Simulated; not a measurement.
# Cr2O2Br2, r2SCAN: a self-consistent calculation at fixed positions

Program: an electronic-structure code (development build), plane waves with its own PAW datasets. The cell is a slab in vacuum. It was generated, and needn't be a real material.

## Input

Lengths are in Å, energies in eV and positions fractional. Keys for the starting density, mixing and convergence are left out.

```yaml
crystal:
  lattice:
    - [3.215838, 0.0, 0.0]
    - [-0.315655, 8.427487, 0.0]
    - [0.0, 0.0, 18.98792884]
  atoms:
    - { symbol: Cr, position: [0.226782, 0.105535, 0.44765283], spin: 3.0 }
    - { symbol: Cr, position: [0.737878, 0.902369, 0.54914671], spin: 3.0 }
    - { symbol: O, position: [0.732498, 0.967779, 0.45039247] }
    - { symbol: O, position: [0.210346, 0.040969, 0.55234717] }
    - { symbol: Br, position: [0.757939, 0.328107, 0.44809527] }
    - { symbol: Br, position: [0.233709, 0.685848, 0.55020231] }
kpoints:
  mp_grid: { grid: [6, 2, 1], shift: [0.0, 0.5, 0.0] }
magnetization:
  spin_polarized: true
scf:
  occupations: { method: fermi_dirac }
hamiltonian:
  pseudopotentials: { kind: paw }
  xc: r2scan
efield:
  axis: 3
  dipole_correction: true
  amplitude: -0.221
basis:
  ecutwfc: 500
```

## Result

- Free energy: -13491.2132 eV per cell, -2248.5355 eV per atom (its zero depends on the PAW datasets)
- Energy extrapolated to zero smearing: -13491.2115 eV per cell
- Valence electrons: 54
- k-points at the start of the run: 6
- Spin: collinear
- Total spin moment of the cell: about 6.0 μB

Electrons near each atom are the smooth valence density's integral over a sphere (radii in Å: Cr 1.40, O 0.95, Br 1.40). The spheres may overlap, only waves up to 11 Å⁻¹ are summed, and the values aren't ionic charges. The spin moments are the program's own, from other spheres that don't overlap.

| Atom | Electrons | Spin moment, μB |
|---|---|---|
| Cr 1 | 13.45 | 2.47 |
| Cr 2 | 13.67 | 2.37 |
| O 3 | 5.70 | -0.03 |
| O 4 | 5.67 | -0.06 |
| Br 5 | 6.19 | -0.01 |
| Br 6 | 6.22 | 0.00 |

Long-wave Fourier components of the smooth valence density, as the integral over the cell of the density times exp(-iG·r), in electrons:

| h k l | d, Å | Re | Im |
|---|---|---|---|
| 0 0 1 | 18.988 | -50.6 | -0.19 |
| 0 0 2 | 9.494 | 41.0 | 0.32 |
| 0 1 0 | 8.428 | 26.8 | -0.59 |
| 0 1 1 | 7.703 | -32.6 | 0.68 |
| 0 1 -1 | 7.703 | -17.9 | 0.30 |
| 0 0 3 | 6.329 | -27.5 | -0.33 |
| 0 1 2 | 6.303 | 34.3 | -0.55 |
| 0 1 -2 | 6.303 | 7.71 | 0.14 |
| 0 1 3 | 5.061 | -31.5 | 0.27 |
| 0 1 -3 | 5.061 | 2.23 | -0.62 |
| 0 0 4 | 4.747 | 12.6 | 0.21 |
| 0 2 0 | 4.214 | 9.95 | -0.32 |
| 0 1 4 | 4.136 | 24.9 | 0.08 |
| 0 1 -4 | 4.136 | -10.6 | 1.06 |

This state isn't known to be the ground state.
